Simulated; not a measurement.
# PrTe, a composed functional: a self-consistent calculation at fixed positions

Program: an electronic-structure code (development build), plane waves with its own PAW datasets. The cell is a known structure type with other elements put in, at an estimated volume. It was generated, and needn't be a real material.

## Input

Lengths are in Å, energies in eV and positions fractional. Keys for the starting density, mixing and convergence are left out.

```yaml
crystal:
  lattice:
    - [0.0, 3.157188, 3.157188]
    - [3.157188, 0.0, 3.157188]
    - [3.157188, 3.157188, 0.0]
  atoms:
    - { symbol: Pr, position: [0.0, 0.0, 0.0] }
    - { symbol: Te, position: [0.5, 0.5, 0.5] }
kpoints:
  mp_grid: { grid: [5, 5, 5], shift: [0.0, 0.0, 0.0] }
magnetization:
  spin_polarized: false
scf:
  occupations: { method: fermi_dirac }
  lower_state_search: "off"
hamiltonian:
  pseudopotentials: { kind: paw }
  xc: { exchange: { b88: 0.49, rpw86: 0.51 }, correlation: pbe }
basis:
  ecutwfc: 420
```

## Result

- Free energy: -13996.2248 eV per cell, -6998.1124 eV per atom (its zero depends on the PAW datasets)
- Energy extrapolated to zero smearing: -13995.9798 eV per cell
- Valence electrons: 29
- k-points at the start of the run: 10
- Spin: not polarised

Electrons near each atom are the smooth valence density's integral over a sphere (radii in Å: Pr 1.40, Te 1.40). The spheres may overlap, only waves up to 11 Å⁻¹ are summed, and the values aren't ionic charges.

| Atom | Electrons |
|---|---|
| Pr 1 | 10.44 |
| Te 2 | 14.29 |

Long-wave Fourier components of the smooth valence density, as its integral over the cell times exp(-iG·r), in electrons:

| h k l | d, Å | Re | Im |
|---|---|---|---|
| 0 0 1 | 3.646 | -3.86 | 0.00 |
| 0 1 0 | 3.646 | -3.86 | 0.00 |
| 1 0 0 | 3.646 | -3.86 | 0.00 |
| 1 1 1 | 3.646 | -3.86 | 0.00 |
| 0 1 1 | 3.157 | 15.8 | 0.00 |
| 1 0 1 | 3.157 | 15.8 | 0.00 |
| 1 1 0 | 3.157 | 15.8 | 0.00 |
| 0 1 -1 | 2.232 | 10.2 | 0.00 |
| 1 0 -1 | 2.232 | 10.2 | 0.00 |
| 1 1 2 | 2.232 | 10.2 | 0.00 |
| 1 2 1 | 2.232 | 10.2 | 0.00 |
| 1 -1 0 | 2.232 | 10.2 | 0.00 |
| 2 1 1 | 2.232 | 10.2 | 0.00 |
| 1 1 -1 | 1.904 | -3.41 | 0.00 |

This state isn't known to be the ground state.
